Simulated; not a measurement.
# S4Nb2Na2, PBE: a self-consistent calculation at fixed positions

Program: an electronic-structure code (development build), plane waves with its own PAW datasets. The cell is strained, with displaced atoms. It was generated, and needn't be a real material.

## Input

Lengths are in Å, energies in eV and positions fractional. Keys for the starting density, mixing and convergence are left out.

```yaml
crystal:
  lattice:
    - [1.67976, 2.978435, 0.054177]
    - [-1.674049, 2.975138, -0.01208]
    - [0.285816, 0.104843, 14.776935]
  atoms:
    - { symbol: S, position: [0.354216, 0.314788, 0.138764] }
    - { symbol: S, position: [0.665933, 0.67689, 0.639634] }
    - { symbol: S, position: [0.319853, 0.37269, 0.36145] }
    - { symbol: S, position: [0.687203, 0.680547, 0.861341] }
    - { symbol: Nb, position: [0.018077, 0.019006, 0.239972] }
    - { symbol: Nb, position: [0.003215, 0.006516, 0.748229] }
    - { symbol: Na, position: [0.988194, 0.013726, 0.001323] }
    - { symbol: Na, position: [0.005558, 0.009288, 0.503331] }
kpoints:
  mp_grid: { grid: [6, 6, 2], shift: [0.5, 0.0, 0.0] }
magnetization:
  spin_polarized: false
scf:
  occupations: { method: fermi_dirac }
  lower_state_search: "off"
hamiltonian:
  pseudopotentials: { kind: paw }
  xc: pbe
basis:
  ecutwfc: 420
```

## Result

- Free energy: -15695.0262 eV per cell, -1961.8783 eV per atom (its zero depends on the PAW datasets)
- Energy extrapolated to zero smearing: -15695.0236 eV per cell
- Valence electrons: 68
- k-points at the start of the run: 36
- Spin: not polarised

Electrons near each atom are the smooth valence density's integral over a sphere (radii in Å: S 1.32, Nb 1.40, Na 1.40). The spheres may overlap, only waves up to 11 Å⁻¹ are summed, and the values aren't ionic charges.

| Atom | Electrons |
|---|---|
| S 1 | 5.58 |
| S 2 | 5.49 |
| S 3 | 5.35 |
| S 4 | 5.43 |
| Nb 5 | 11.33 |
| Nb 6 | 11.31 |
| Na 7 | 8.35 |
| Na 8 | 8.34 |

Long-wave Fourier components of the smooth valence density, as the integral over the cell of the density times exp(-iG·r), in electrons:

| h k l | d, Å | Re | Im |
|---|---|---|---|
| 0 0 1 | 14.767 | 0.67 | 0.15 |
| 0 0 2 | 7.384 | -9.87 | -2.14 |
| 0 0 3 | 4.922 | -1.47 | 0.04 |
| 0 0 4 | 3.692 | 17.0 | 1.69 |
| 1 1 0 | 2.977 | 21.0 | -2.04 |
| 0 0 5 | 2.954 | 1.68 | 0.71 |
| 1 1 1 | 2.926 | 5.35 | 0.03 |
| 1 0 0 | 2.923 | 21.4 | -0.39 |
| 0 1 0 | 2.919 | 21.2 | -1.57 |
| 1 1 -1 | 2.910 | -5.41 | 0.99 |
| 1 0 1 | 2.890 | -6.94 | 1.34 |
| 0 1 -1 | 2.878 | 7.74 | -1.09 |
| 0 1 1 | 2.849 | -5.93 | -0.01 |
| 1 0 -1 | 2.845 | 7.11 | 0.53 |

This state isn't known to be the ground state.
